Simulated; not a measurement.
# B3HfCa4N6, LDA: a self-consistent calculation at fixed positions

Program: an electronic-structure code (development build), plane waves with its own PAW datasets. The cell is a known structure type with other elements put in, at an estimated volume, with no exact symmetry. It was generated, and needn't be a real material.

## Input

Lengths are in Å, energies in eV and positions fractional. Keys for the starting density, mixing and convergence are left out.

```yaml
crystal:
  lattice:
    - [-3.5377394, 3.65694584, 3.58896522]
    - [3.55835978, -3.5798195, 3.53245926]
    - [3.51230207, 3.55438217, -3.51183888]
  atoms:
    - { symbol: B, position: [0.003501, 0.523383, 0.529613] }
    - { symbol: B, position: [0.508547, 0.013163, 0.498316] }
    - { symbol: B, position: [0.485921, 0.469138, 0.970432] }
    - { symbol: Hf, position: [0.982212, 0.976771, 0.984982] }
    - { symbol: Ca, position: [0.523962, 0.52724, 0.517966] }
    - { symbol: Ca, position: [0.485023, 0.96199, 0.993268] }
    - { symbol: Ca, position: [0.025504, 0.025799, 0.501782] }
    - { symbol: Ca, position: [0.969159, 0.490592, 0.990108] }
    - { symbol: "N", position: [0.984491, 0.354646, 0.344759] }
    - { symbol: "N", position: [0.283096, 0.969571, 0.284262] }
    - { symbol: "N", position: [0.026593, 0.705443, 0.716004] }
    - { symbol: "N", position: [0.715567, 0.000925, 0.714425] }
    - { symbol: "N", position: [0.314143, 0.322709, 0.023886] }
    - { symbol: "N", position: [0.706714, 0.708248, 0.023353] }
kpoints:
  mp_grid: { grid: [4, 4, 4], shift: [0.5, 0.5, 0.0] }
magnetization:
  spin_polarized: false
scf:
  occupations: { method: cold, width: 0.0343 }
hamiltonian:
  pseudopotentials: { kind: paw }
  xc: lda
basis:
  ecutwfc: 420
```

## Result

- Free energy: -25273.8157 eV per cell, -1805.2725 eV per atom (its zero depends on the PAW datasets)
- Energy extrapolated to zero smearing: -25273.8157 eV per cell
- Valence electrons: 105
- k-points at the start of the run: 32
- Spin: not polarised

Electrons near each atom are the smooth valence density's integral over a sphere (radii in Å: B 1.15, Hf 1.40, Ca 1.40, N 1.02). The spheres may overlap, only waves up to 11 Å⁻¹ are summed, and the values aren't ionic charges.

| Atom | Electrons |
|---|---|
| B 1 | 5.50 |
| B 2 | 3.43 |
| B 3 | 3.96 |
| Hf 4 | 24.68 |
| Ca 5 | 8.63 |
| Ca 6 | 8.65 |
| Ca 7 | 8.64 |
| Ca 8 | 8.67 |
| N 9 | 5.25 |
| N 10 | 5.03 |
| N 11 | 5.38 |
| N 12 | 5.00 |
| N 13 | 5.08 |
| N 14 | 5.07 |

Long-wave Fourier components of the smooth valence density, as its integral over the cell times exp(-iG·r), in electrons:

| h k l | d, Å | Re | Im |
|---|---|---|---|
| 1 0 0 | 5.122 | 23.8 | 2.93 |
| 1 -1 0 | 5.066 | 21.3 | -1.40 |
| 0 1 0 | 5.032 | 21.3 | 6.16 |
| 0 0 1 | 5.030 | 23.3 | 4.05 |
| 0 1 -1 | 5.012 | 22.8 | 3.34 |
| 1 0 -1 | 5.002 | 21.5 | 0.70 |
| 1 -1 1 | 3.605 | 7.43 | 0.75 |
| 1 1 -1 | 3.560 | 8.52 | 3.90 |
| 1 -1 -1 | 3.535 | 9.57 | -3.45 |
| 2 -1 0 | 2.953 | 3.32 | -0.99 |
| 1 0 1 | 2.945 | 5.01 | 4.36 |
| 1 1 0 | 2.933 | 7.00 | -0.18 |
| 2 0 -1 | 2.928 | 4.72 | 6.83 |
| 1 -2 1 | 2.917 | 3.78 | 1.38 |

This state isn't known to be the ground state.
